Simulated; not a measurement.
# Zn2Cr4S8, r2SCAN: a self-consistent calculation at fixed positions

Program: an electronic-structure code (development build), plane waves with its own PAW datasets. The cell matches entry 9012048 of the Crystallography Open Database, at 0.973 times its volume per atom.

## Input

Lengths are in Å, energies in eV and positions fractional. Keys for the starting density, mixing and convergence are left out.

```yaml
crystal:
  lattice:
    - [0.0, 4.947706, 4.947706]
    - [4.947706, 0.0, 4.947706]
    - [4.947706, 4.947706, 0.0]
  atoms:
    - { symbol: Zn, position: [0.0, 0.0, 0.0] }
    - { symbol: Zn, position: [0.25, 0.25, 0.25] }
    - { symbol: Cr, position: [0.625, 0.625, 0.625] }
    - { symbol: Cr, position: [0.125, 0.625, 0.625] }
    - { symbol: Cr, position: [0.625, 0.625, 0.125] }
    - { symbol: Cr, position: [0.625, 0.125, 0.625] }
    - { symbol: S, position: [0.3842, 0.3842, 0.3842] }
    - { symbol: S, position: [0.4026, 0.8658, 0.8658] }
    - { symbol: S, position: [0.3842, 0.3842, 0.8474] }
    - { symbol: S, position: [0.8658, 0.4026, 0.8658] }
    - { symbol: S, position: [0.8474, 0.3842, 0.3842] }
    - { symbol: S, position: [0.8658, 0.8658, 0.8658] }
    - { symbol: S, position: [0.3842, 0.8474, 0.3842] }
    - { symbol: S, position: [0.8658, 0.8658, 0.4026] }
kpoints:
  mp_grid: { grid: [3, 3, 3], shift: [0.0, 0.0, 0.0] }
magnetization:
  spin_polarized: false
scf:
  occupations: { method: fermi_dirac }
  lower_state_search: "off"
hamiltonian:
  pseudopotentials: { kind: paw }
  xc: r2scan
basis:
  ecutwfc: 500
```

## Result

- Free energy: -27435.7535 eV per cell, -1959.6967 eV per atom (its zero depends on the PAW datasets)
- Energy extrapolated to zero smearing: -27435.4450 eV per cell
- Valence electrons: 128
- k-points at the start of the run: 4
- Spin: not polarised

Electrons near each atom are the smooth valence density's integral over a sphere (radii in Å: Zn 1.40, Cr 1.40, S 1.32). The spheres may overlap, only waves up to 11 Å⁻¹ are summed, and the values aren't ionic charges.

| Atom | Electrons |
|---|---|
| Zn 1 | 11.59 |
| Zn 2 | 11.59 |
| Cr 3 | 13.51 |
| Cr 4 | 13.51 |
| Cr 5 | 13.51 |
| Cr 6 | 13.51 |
| S 7 | 5.50 |
| S 8 | 5.50 |
| S 9 | 5.50 |
| S 10 | 5.50 |
| S 11 | 5.50 |
| S 12 | 5.50 |
| S 13 | 5.50 |
| S 14 | 5.50 |

Long-wave Fourier components of the smooth valence density, as its integral over the cell times exp(-iG·r), in electrons:

| h k l | d, Å | Re | Im |
|---|---|---|---|
| 0 0 1 | 5.713 | -9.06 | 9.06 |
| 0 1 0 | 5.713 | -9.06 | 9.06 |
| 1 0 0 | 5.713 | -9.06 | 9.06 |
| 1 1 1 | 5.713 | -9.06 | -9.06 |
| 0 1 -1 | 3.499 | 18.4 | 0.00 |
| 1 0 -1 | 3.499 | 18.4 | 0.00 |
| 1 1 2 | 3.499 | 18.4 | 0.00 |
| 1 2 1 | 3.499 | 18.4 | 0.00 |
| 1 -1 0 | 3.499 | 18.4 | 0.00 |
| 2 1 1 | 3.499 | 18.4 | 0.00 |
| 0 1 2 | 2.984 | 21.1 | 21.1 |
| 0 2 1 | 2.984 | 21.1 | 21.1 |
| 1 0 2 | 2.984 | 21.1 | 21.1 |
| 1 1 -1 | 2.984 | 21.1 | -21.1 |

This state isn't known to be the ground state.
